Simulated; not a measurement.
# Pt4Sn3GeSr4, PBE: a self-consistent calculation at fixed positions

Program: an electronic-structure code (development build), plane waves with its own PAW datasets. The cell is a crystal's, with a point defect. It was generated, and needn't be a real material.

## Input

Lengths are in Å, energies in eV and positions fractional. Keys for the starting density, mixing and convergence are left out.

```yaml
crystal:
  lattice:
    - [7.809756, -0.002155, -0.048613]
    - [-0.001327, 4.766386, -0.057154]
    - [-0.05087, -0.097087, 7.883838]
  atoms:
    - { symbol: Pt, position: [0.286662, 0.233856, 0.395564] }
    - { symbol: Pt, position: [0.180561, 0.760488, 0.904635] }
    - { symbol: Pt, position: [0.795541, 0.281767, 0.111842] }
    - { symbol: Pt, position: [0.725058, 0.755977, 0.611519] }
    - { symbol: Sn, position: [0.167233, 0.267082, 0.06862] }
    - { symbol: Ge, position: [0.350637, 0.733797, 0.578468] }
    - { symbol: Sn, position: [0.656551, 0.228769, 0.416387] }
    - { symbol: Sn, position: [0.842937, 0.784367, 0.915726] }
    - { symbol: Sr, position: [0.993345, 0.239989, 0.664566] }
    - { symbol: Sr, position: [0.486038, 0.749719, 0.189816] }
    - { symbol: Sr, position: [0.496332, 0.242511, 0.832268] }
    - { symbol: Sr, position: [0.994196, 0.755347, 0.321536] }
kpoints:
  mp_grid: { grid: [3, 4, 3], shift: [0.0, 0.0, 0.0] }
magnetization:
  spin_polarized: false
scf:
  occupations: { method: fermi_dirac }
  lower_state_search: "off"
hamiltonian:
  pseudopotentials: { kind: paw }
  xc: pbe
basis:
  ecutwfc: 420
```

## Result

- Free energy: -86645.5832 eV per cell, -7220.4653 eV per atom (its zero depends on the PAW datasets)
- Energy extrapolated to zero smearing: -86645.4793 eV per cell
- Valence electrons: 168
- k-points at the start of the run: 19
- Spin: not polarised

Electrons near each atom are the smooth valence density's integral over a sphere (radii in Å: Pt 1.40, Sn 1.40, Ge 1.40, Sr 1.40). The spheres may overlap, only waves up to 11 Å⁻¹ are summed, and the values aren't ionic charges.

| Atom | Electrons |
|---|---|
| Pt 1 | 16.90 |
| Pt 2 | 16.99 |
| Pt 3 | 16.96 |
| Pt 4 | 16.98 |
| Sn 5 | 12.36 |
| Ge 6 | 12.69 |
| Sn 7 | 12.33 |
| Sn 8 | 12.41 |
| Sr 9 | 8.12 |
| Sr 10 | 8.09 |
| Sr 11 | 8.06 |
| Sr 12 | 8.09 |

Long-wave Fourier components of the smooth valence density, as its integral over the cell times exp(-iG·r), in electrons:

| h k l | d, Å | Re | Im |
|---|---|---|---|
| 0 0 1 | 7.882 | -0.20 | -0.76 |
| 1 0 0 | 7.809 | 3.95 | 0.44 |
| 1 0 -1 | 5.583 | 24.1 | -3.27 |
| 1 0 1 | 5.513 | 20.9 | 1.16 |
| 0 1 0 | 4.765 | 2.52 | 1.03 |
| 0 1 -1 | 4.122 | 28.5 | -3.17 |
| 1 -1 0 | 4.069 | 0.88 | -1.88 |
| 1 1 0 | 4.066 | -0.62 | 2.98 |
| 0 1 1 | 4.035 | -32.8 | 1.81 |
| 0 0 2 | 3.941 | 20.7 | -0.03 |
| 2 0 0 | 3.905 | -36.6 | 3.05 |
| 1 1 -1 | 3.655 | 14.0 | 2.28 |
| 1 -1 1 | 3.637 | -10.7 | -0.12 |
| 1 -1 -1 | 3.595 | -8.22 | -8.99 |

This state isn't known to be the ground state.
